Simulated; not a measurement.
# O7Be4Te, r2SCAN: a self-consistent calculation at fixed positions

Program: an electronic-structure code (development build), plane waves with its own PAW datasets. The cell is a slab in vacuum. It was generated, and needn't be a real material.

## Input

Lengths are in Å, energies in eV and positions fractional. Keys for the starting density, mixing and convergence are left out.

```yaml
crystal:
  lattice:
    - [5.433571, 0.0, 0.0]
    - [2.71315, 4.695233, 0.0]
    - [0.0, 0.0, 21.06596095]
  atoms:
    - { symbol: O, position: [0.011916, 0.019718, 0.54798226] }
    - { symbol: O, position: [0.211018, 0.167289, 0.43593528] }
    - { symbol: O, position: [0.522937, 0.03356, 0.54973863] }
    - { symbol: O, position: [0.505551, 0.506249, 0.54215782] }
    - { symbol: O, position: [0.193528, 0.68449, 0.43706501] }
    - { symbol: O, position: [0.699715, 0.197038, 0.44093522] }
    - { symbol: O, position: [0.008101, 0.511155, 0.54269106] }
    - { symbol: Be, position: [0.689749, 0.167692, 0.5183114] }
    - { symbol: Be, position: [0.192166, 0.687596, 0.51324601] }
    - { symbol: Be, position: [0.375735, 0.331999, 0.40349453] }
    - { symbol: Be, position: [0.176965, 0.193869, 0.52324735] }
    - { symbol: Te, position: [0.723616, 0.667036, 0.59650547] }
kpoints:
  mp_grid: { grid: [4, 4, 1], shift: [0.5, 0.0, 0.0] }
magnetization:
  spin_polarized: false
scf:
  occupations: { method: gaussian, width: 0.0878 }
  lower_state_search: "off"
hamiltonian:
  pseudopotentials: { kind: paw }
  xc: r2scan
efield:
  axis: 3
  dipole_correction: true
basis:
  ecutwfc: 500
```

## Result

- Free energy: -11347.0231 eV per cell, -945.5853 eV per atom (its zero depends on the PAW datasets)
- Energy extrapolated to zero smearing: -11347.0058 eV per cell
- Valence electrons: 66
- k-points at the start of the run: 8
- Spin: not polarised

Electrons near each atom are the smooth valence density's integral over a sphere (radii in Å: O 0.95, Be 1.31, Te 1.40). The spheres may overlap, only waves up to 11 Å⁻¹ are summed, and the values aren't ionic charges.

| Atom | Electrons |
|---|---|
| O 1 | 5.82 |
| O 2 | 5.48 |
| O 3 | 5.82 |
| O 4 | 5.76 |
| O 5 | 5.52 |
| O 6 | 5.53 |
| O 7 | 5.98 |
| Be 8 | 4.59 |
| Be 9 | 3.97 |
| Be 10 | 2.59 |
| Be 11 | 3.87 |
| Te 12 | 14.52 |

Long-wave Fourier components of the smooth valence density, as the integral over the cell of the density times exp(-iG·r), in electrons:

| h k l | d, Å | Re | Im |
|---|---|---|---|
| 0 0 1 | 21.066 | -59.9 | 8.39 |
| 0 0 2 | 10.533 | 43.6 | -13.9 |
| 0 0 3 | 7.022 | -22.3 | 15.0 |
| 0 0 4 | 5.266 | 1.90 | -12.6 |
| 1 0 0 | 4.705 | -0.51 | 5.53 |
| 1 1 0 | 4.701 | -4.06 | -1.82 |
| 0 1 0 | 4.695 | -3.63 | 2.78 |
| 1 0 1 | 4.591 | -8.97 | -5.33 |
| 1 0 -1 | 4.591 | 9.39 | -2.44 |
| 1 1 1 | 4.588 | 8.11 | -5.78 |
| 1 1 -1 | 4.588 | -2.88 | 7.41 |
| 0 1 1 | 4.583 | -4.72 | -4.96 |
| 0 1 -1 | 4.583 | 10.3 | 2.17 |
| 1 0 2 | 4.296 | 15.6 | 2.19 |

This state isn't known to be the ground state.
